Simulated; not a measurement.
# H4I6O2K2, PBE: a self-consistent calculation at fixed positions

Program: an electronic-structure code (development build), plane waves with its own PAW datasets. The cell is strained, with displaced atoms. It was generated, and needn't be a real material.

## Input

Lengths are in Å, energies in eV and positions fractional. Keys for the starting density, mixing and convergence are left out.

```yaml
crystal:
  lattice:
    - [4.542719, 0.06636, -0.045393]
    - [0.144031, 10.135759, 0.117088]
    - [0.225648, 0.105297, 8.639433]
  atoms:
    - { symbol: H, position: [0.388428, 0.792152, 0.371068] }
    - { symbol: H, position: [0.880214, 0.208245, 0.872414] }
    - { symbol: H, position: [0.373814, 0.648479, 0.337655] }
    - { symbol: H, position: [0.877657, 0.348968, 0.838335] }
    - { symbol: I, position: [0.393304, 0.031039, 0.001491] }
    - { symbol: I, position: [0.885179, 0.967939, 0.500398] }
    - { symbol: O, position: [0.395735, 0.733546, 0.290637] }
    - { symbol: O, position: [0.904363, 0.26752, 0.791585] }
    - { symbol: I, position: [0.926035, 0.453634, 0.407182] }
    - { symbol: I, position: [0.424862, 0.545618, 0.9045] }
    - { symbol: K, position: [0.907122, 0.76487, 0.120936] }
    - { symbol: K, position: [0.401597, 0.236331, 0.622864] }
    - { symbol: I, position: [0.165126, 0.243798, 0.202393] }
    - { symbol: I, position: [0.664011, 0.755555, 0.701506] }
kpoints:
  mp_grid: { grid: [4, 2, 2], shift: [0.5, 0.0, 0.0] }
magnetization:
  spin_polarized: false
scf:
  occupations: { method: fermi_dirac }
  lower_state_search: "off"
hamiltonian:
  pseudopotentials: { kind: paw }
  xc: pbe
basis:
  ecutwfc: 420
```

## Result

- Free energy: -49358.3675 eV per cell, -3525.5977 eV per atom (its zero depends on the PAW datasets)
- Energy extrapolated to zero smearing: -49358.3674 eV per cell
- Valence electrons: 136
- k-points at the start of the run: 8
- Spin: not polarised

Electrons near each atom are the smooth valence density's integral over a sphere (radii in Å: H 0.66, I 1.40, O 0.95, K 1.40). The spheres may overlap, only waves up to 11 Å⁻¹ are summed, and the values aren't ionic charges.

| Atom | Electrons |
|---|---|
| H 1 | 1.17 |
| H 2 | 1.19 |
| H 3 | 1.09 |
| H 4 | 1.15 |
| I 5 | 15.06 |
| I 6 | 15.07 |
| O 7 | 6.05 |
| O 8 | 6.08 |
| I 9 | 15.06 |
| I 10 | 15.07 |
| K 11 | 7.82 |
| K 12 | 7.82 |
| I 13 | 14.98 |
| I 14 | 14.99 |

Long-wave Fourier components of the smooth valence density, as its integral over the cell times exp(-iG·r), in electrons:

| h k l | d, Å | Re | Im |
|---|---|---|---|
| 0 1 0 | 10.130 | 1.53 | 0.02 |
| 0 0 1 | 8.639 | -0.12 | 0.14 |
| 0 1 1 | 6.652 | -9.42 | -1.86 |
| 0 1 -1 | 6.498 | 9.70 | -0.98 |
| 0 2 0 | 5.065 | -4.90 | 0.34 |
| 1 0 0 | 4.541 | -0.18 | -0.03 |
| 0 2 1 | 4.415 | 4.91 | -20.0 |
| 0 2 -1 | 4.325 | -4.84 | -19.9 |
| 0 0 2 | 4.320 | 4.97 | 3.80 |
| 1 1 0 | 4.188 | -21.5 | -14.6 |
| 1 -1 0 | 4.101 | 20.4 | 15.6 |
| 1 0 1 | 4.046 | -39.6 | -45.8 |
| 0 1 2 | 4.008 | 16.0 | -24.7 |
| 1 0 -1 | 3.994 | -6.66 | -2.08 |

This state isn't known to be the ground state.
